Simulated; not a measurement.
# Pt4Ba2H8, r2SCAN: a self-consistent calculation at fixed positions

Program: an electronic-structure code (development build), plane waves with its own PAW datasets. The cell is a known structure type with other elements put in, at an estimated volume. It was generated, and needn't be a real material.

## Input

Lengths are in Å, energies in eV and positions fractional. Keys for the starting density, mixing and convergence are left out.

```yaml
crystal:
  lattice:
    - [7.006573, 0.0, 0.0]
    - [0.0, 7.006573, 0.0]
    - [0.0, 0.0, 3.734652]
  atoms:
    - { symbol: Pt, position: [0.27762, 0.27762, 0.0] }
    - { symbol: Pt, position: [0.22238, 0.77762, 0.5] }
    - { symbol: Pt, position: [0.72238, 0.72238, 0.0] }
    - { symbol: Pt, position: [0.77762, 0.22238, 0.5] }
    - { symbol: Ba, position: [0.0, 0.0, 0.0] }
    - { symbol: Ba, position: [0.5, 0.5, 0.5] }
    - { symbol: H, position: [0.84349, 0.4097, 0.0] }
    - { symbol: H, position: [0.0903, 0.34349, 0.5] }
    - { symbol: H, position: [0.15651, 0.5903, 0.0] }
    - { symbol: H, position: [0.9097, 0.65651, 0.5] }
    - { symbol: H, position: [0.34349, 0.0903, 0.5] }
    - { symbol: H, position: [0.5903, 0.15651, 0.0] }
    - { symbol: H, position: [0.65651, 0.9097, 0.5] }
    - { symbol: H, position: [0.4097, 0.84349, 0.0] }
kpoints:
  mp_grid: { grid: [3, 3, 5], shift: [0.0, 0.0, 0.5] }
magnetization:
  spin_polarized: false
scf:
  occupations: { method: methfessel_paxton, width: 0.0345 }
  lower_state_search: "off"
hamiltonian:
  pseudopotentials: { kind: paw }
  xc: r2scan
basis:
  ecutwfc: 500
```

## Result

- Free energy: -62194.7236 eV per cell, -4442.4803 eV per atom (its zero depends on the PAW datasets)
- Energy extrapolated to zero smearing: -62194.7232 eV per cell
- Valence electrons: 100
- k-points at the start of the run: 9
- Spin: not polarised

Electrons near each atom are the smooth valence density's integral over a sphere (radii in Å: Pt 1.40, Ba 1.40, H 0.66). The spheres may overlap, only waves up to 11 Å⁻¹ are summed, and the values aren't ionic charges.

| Atom | Electrons |
|---|---|
| Pt 1 | 16.90 |
| Pt 2 | 16.90 |
| Pt 3 | 16.90 |
| Pt 4 | 16.90 |
| Ba 5 | 7.66 |
| Ba 6 | 7.66 |
| H 7 | 0.49 |
| H 8 | 0.49 |
| H 9 | 0.49 |
| H 10 | 0.49 |
| H 11 | 0.49 |
| H 12 | 0.49 |
| H 13 | 0.49 |
| H 14 | 0.49 |

Long-wave Fourier components of the smooth valence density, as its integral over the cell times exp(-iG·r), in electrons:

| h k l | d, Å | Re | Im |
|---|---|---|---|
| 1 1 0 | 4.954 | 11.5 | 0.00 |
| 1 -1 0 | 4.954 | 11.5 | 0.00 |
| 0 2 0 | 3.503 | -37.6 | 0.00 |
| 2 0 0 | 3.503 | -37.6 | 0.00 |
| 0 1 1 | 3.296 | -0.92 | 0.00 |
| 0 1 -1 | 3.296 | -0.92 | 0.00 |
| 1 0 1 | 3.296 | -0.92 | 0.00 |
| 1 0 -1 | 3.296 | -0.92 | 0.00 |
| 1 2 0 | 3.133 | 14.6 | 0.00 |
| 1 -2 0 | 3.133 | -14.6 | 0.00 |
| 2 1 0 | 3.133 | 14.6 | 0.00 |
| 2 -1 0 | 3.133 | -14.6 | 0.00 |
| 1 1 1 | 2.982 | -39.9 | 0.00 |
| 1 1 -1 | 2.982 | -39.9 | 0.00 |

This state isn't known to be the ground state.
